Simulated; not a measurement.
# S4Li8, r2SCAN: a self-consistent calculation at fixed positions

Program: an electronic-structure code (development build), plane waves with its own PAW datasets. The cell matches entry 1526194 of the Crystallography Open Database, at 1.000 times its volume per atom.

## Input

Lengths are in Å, energies in eV and positions fractional. Keys for the starting density, mixing and convergence are left out.

```yaml
crystal:
  lattice:
    - [5.73531539, 0.0, 0.0]
    - [0.0, 3.54480951, 0.0]
    - [0.0, 0.0, 6.68611795]
  atoms:
    - { symbol: S, position: [0.7559, 0.25, 0.6075] }
    - { symbol: S, position: [0.7441, 0.75, 0.1075] }
    - { symbol: S, position: [0.2559, 0.25, 0.8925] }
    - { symbol: S, position: [0.2441, 0.75, 0.3925] }
    - { symbol: Li, position: [0.1535, 0.25, 0.5735] }
    - { symbol: Li, position: [0.3465, 0.75, 0.0735] }
    - { symbol: Li, position: [0.6535, 0.25, 0.9265] }
    - { symbol: Li, position: [0.8465, 0.75, 0.4265] }
    - { symbol: Li, position: [0.5, 0.25, 0.321] }
    - { symbol: Li, position: [0.0, 0.75, 0.821] }
    - { symbol: Li, position: [0.0, 0.25, 0.179] }
    - { symbol: Li, position: [0.5, 0.75, 0.679] }
kpoints:
  mp_grid: { grid: [3, 5, 3], shift: [0.5, 0.0, 0.0] }
magnetization:
  spin_polarized: false
scf:
  occupations: { method: fermi_dirac }
  lower_state_search: "off"
hamiltonian:
  pseudopotentials: { kind: paw }
  xc: r2scan
basis:
  ecutwfc: 500
```

## Result

- Free energy: -5280.0584 eV per cell, -440.0049 eV per atom (its zero depends on the PAW datasets)
- Energy extrapolated to zero smearing: -5280.0584 eV per cell
- Valence electrons: 48
- k-points at the start of the run: 12
- Spin: not polarised

Electrons near each atom are the smooth valence density's integral over a sphere (radii in Å: S 1.32, Li 1.40). The spheres may overlap, only waves up to 11 Å⁻¹ are summed, and the values aren't ionic charges.

| Atom | Electrons |
|---|---|
| S 1 | 5.61 |
| S 2 | 5.61 |
| S 3 | 5.61 |
| S 4 | 5.61 |
| Li 5 | 3.70 |
| Li 6 | 3.70 |
| Li 7 | 3.70 |
| Li 8 | 3.70 |
| Li 9 | 3.10 |
| Li 10 | 3.10 |
| Li 11 | 3.10 |
| Li 12 | 3.10 |

Long-wave Fourier components of the smooth valence density, as its integral over the cell times exp(-iG·r), in electrons:

| h k l | d, Å | Re | Im |
|---|---|---|---|
| 1 0 1 | 4.353 | -1.23 | 0.00 |
| 1 0 -1 | 4.353 | -1.23 | 0.00 |
| 0 0 2 | 3.343 | 2.81 | 0.00 |
| 0 1 1 | 3.132 | 3.98 | 0.00 |
| 0 1 -1 | 3.132 | -3.98 | 0.00 |
| 1 0 2 | 2.888 | 5.18 | 0.00 |
| 1 0 -2 | 2.888 | -5.18 | 0.00 |
| 2 0 0 | 2.868 | -5.39 | 0.00 |
| 1 1 1 | 2.749 | -1.90 | 0.00 |
| 1 1 -1 | 2.749 | -1.90 | 0.00 |
| 1 -1 1 | 2.749 | 1.90 | 0.00 |
| 1 -1 -1 | 2.749 | 1.90 | 0.00 |
| 2 0 1 | 2.635 | 2.57 | 0.00 |
| 2 0 -1 | 2.635 | -2.57 | 0.00 |

This state isn't known to be the ground state.
